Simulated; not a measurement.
# O2Sr2Ag2, r2SCAN: a self-consistent calculation at fixed positions

Program: an electronic-structure code (development build), plane waves with its own PAW datasets. The cell is a known structure type with other elements put in, at an estimated volume. It was generated, and needn't be a real material.

## Input

Lengths are in Å, energies in eV and positions fractional. Keys for the starting density, mixing and convergence are left out.

```yaml
crystal:
  lattice:
    - [4.183159, 0.0, 0.0]
    - [-2.09158, 3.622726, 0.0]
    - [0.0, 0.0, 7.808437]
  atoms:
    - { symbol: O, position: [0.3333, 0.6667, 0.25] }
    - { symbol: O, position: [0.6666, 0.3333, 0.75] }
    - { symbol: Sr, position: [0.0, 0.0, 0.0] }
    - { symbol: Sr, position: [0.0, 0.0, 0.5] }
    - { symbol: Ag, position: [0.3333, 0.6667, 0.75] }
    - { symbol: Ag, position: [0.6666, 0.3333, 0.25] }
kpoints:
  mp_grid: { grid: [5, 5, 3], shift: [0.0, 0.0, 0.5] }
magnetization:
  spin_polarized: false
scf:
  occupations: { method: fermi_dirac }
  lower_state_search: "off"
hamiltonian:
  pseudopotentials: { kind: paw }
  xc: r2scan
basis:
  ecutwfc: 500
```

## Result

- Free energy: -23454.6341 eV per cell, -3909.1057 eV per atom (its zero depends on the PAW datasets)
- Energy extrapolated to zero smearing: -23454.5817 eV per cell
- Valence electrons: 70
- k-points at the start of the run: 18
- Spin: not polarised

Electrons near each atom are the smooth valence density's integral over a sphere (radii in Å: O 0.95, Sr 1.40, Ag 1.40). The spheres may overlap, only waves up to 11 Å⁻¹ are summed, and the values aren't ionic charges.

| Atom | Electrons |
|---|---|
| O 1 | 5.47 |
| O 2 | 5.47 |
| Sr 3 | 8.02 |
| Sr 4 | 8.02 |
| Ag 5 | 18.13 |
| Ag 6 | 18.13 |

Long-wave Fourier components of the smooth valence density, as its integral over the cell times exp(-iG·r), in electrons:

| h k l | d, Å | Re | Im |
|---|---|---|---|
| 0 0 2 | 3.904 | -28.1 | 0.00 |
| 0 1 0 | 3.623 | -8.02 | 0.00 |
| 1 0 0 | 3.623 | -8.04 | -0.01 |
| 1 -1 0 | 3.623 | -8.04 | -0.01 |
| 0 1 1 | 3.286 | -15.0 | 0.00 |
| 0 1 -1 | 3.286 | 15.0 | 0.00 |
| 1 0 1 | 3.286 | 15.0 | 0.00 |
| 1 0 -1 | 3.286 | -15.0 | 0.00 |
| 1 -1 1 | 3.286 | -15.0 | 0.00 |
| 1 -1 -1 | 3.286 | 15.0 | 0.00 |
| 0 1 2 | 2.656 | 23.5 | 0.00 |
| 0 1 -2 | 2.656 | 23.5 | 0.00 |
| 1 0 2 | 2.656 | 23.5 | 0.00 |
| 1 0 -2 | 2.656 | 23.5 | 0.00 |

This state isn't known to be the ground state.
